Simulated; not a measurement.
# B2N2Ce3Ni2, a composed functional: a self-consistent calculation at fixed positions

Program: an electronic-structure code (development build), plane waves with its own PAW datasets. The cell is a crystal's, with a point defect. It was generated, and needn't be a real material.

## Input

Lengths are in Å, energies in eV and positions fractional. Keys for the starting density, mixing and convergence are left out.

```yaml
crystal:
  lattice:
    - [0.015306, 3.503014, -0.016161]
    - [3.56596, 0.015306, 0.037145]
    - [1.685459, 1.804918, -9.957253]
  atoms:
    - { symbol: B, position: [0.241234, 0.199433, 0.602536] }
    - { symbol: B, position: [0.856685, 0.814547, 0.39778] }
    - { symbol: "N", position: [0.066922, 0.122635, 0.76705] }
    - { symbol: Ce, position: [0.364113, 0.344441, 0.2452] }
    - { symbol: Ce, position: [0.639819, 0.655339, 0.733776] }
    - { symbol: "N", position: [0.457066, 0.489527, 0.014831] }
    - { symbol: Ce, position: [0.013913, 0.96427, 0.003364] }
    - { symbol: Ni, position: [0.214269, 0.722828, 0.497688] }
    - { symbol: Ni, position: [0.773368, 0.264399, 0.513025] }
kpoints:
  mp_grid: { grid: [5, 5, 2], shift: [0.5, 0.0, 0.0] }
magnetization:
  spin_polarized: false
scf:
  occupations: { method: gaussian, width: 0.0162 }
  lower_state_search: "off"
hamiltonian:
  pseudopotentials: { kind: paw }
  xc: { exchange: { pbe: 0.44, slater: 0.56 }, correlation: pbe }
total_charge: -1
basis:
  ecutwfc: 420
```

## Result

- Free energy: -31929.5339 eV per cell, -3547.7260 eV per atom (its zero depends on the PAW datasets)
- Energy extrapolated to zero smearing: -31929.5327 eV per cell
- Valence electrons: 89
- k-points at the start of the run: 26
- Spin: not polarised

Electrons near each atom are the smooth valence density's integral over a sphere (radii in Å: B 1.15, N 1.02, Ce 1.40, Ni 1.38). The spheres may overlap, only waves up to 11 Å⁻¹ are summed, and the values aren't ionic charges.

| Atom | Electrons |
|---|---|
| B 1 | 3.36 |
| B 2 | 3.11 |
| N 3 | 4.93 |
| Ce 4 | 9.60 |
| Ce 5 | 9.62 |
| N 6 | 4.84 |
| Ce 7 | 9.63 |
| Ni 8 | 18.68 |
| Ni 9 | 18.62 |

Long-wave Fourier components of the smooth valence density, as its integral over the cell times exp(-iG·r), in electrons:

| h k l | d, Å | Re | Im |
|---|---|---|---|
| 0 0 1 | 9.966 | -24.0 | 5.25 |
| 0 0 2 | 4.983 | 25.2 | -4.56 |
| 0 1 0 | 3.522 | -4.54 | -1.77 |
| 0 1 1 | 3.497 | 1.55 | 3.02 |
| 1 0 1 | 3.455 | -10.5 | 1.11 |
| 1 0 0 | 3.445 | 4.57 | -3.07 |
| 0 0 3 | 3.322 | -17.9 | -1.73 |
| 0 1 -1 | 3.169 | 7.40 | -2.40 |
| 0 1 2 | 3.114 | -3.26 | 5.32 |
| 1 0 2 | 3.111 | 10.8 | 2.49 |
| 1 0 -1 | 3.087 | 1.90 | -4.98 |
| 0 1 -2 | 2.686 | 2.89 | 1.04 |
| 1 0 3 | 2.644 | -3.04 | -1.94 |
| 0 1 3 | 2.630 | 12.1 | 0.46 |

This state isn't known to be the ground state.
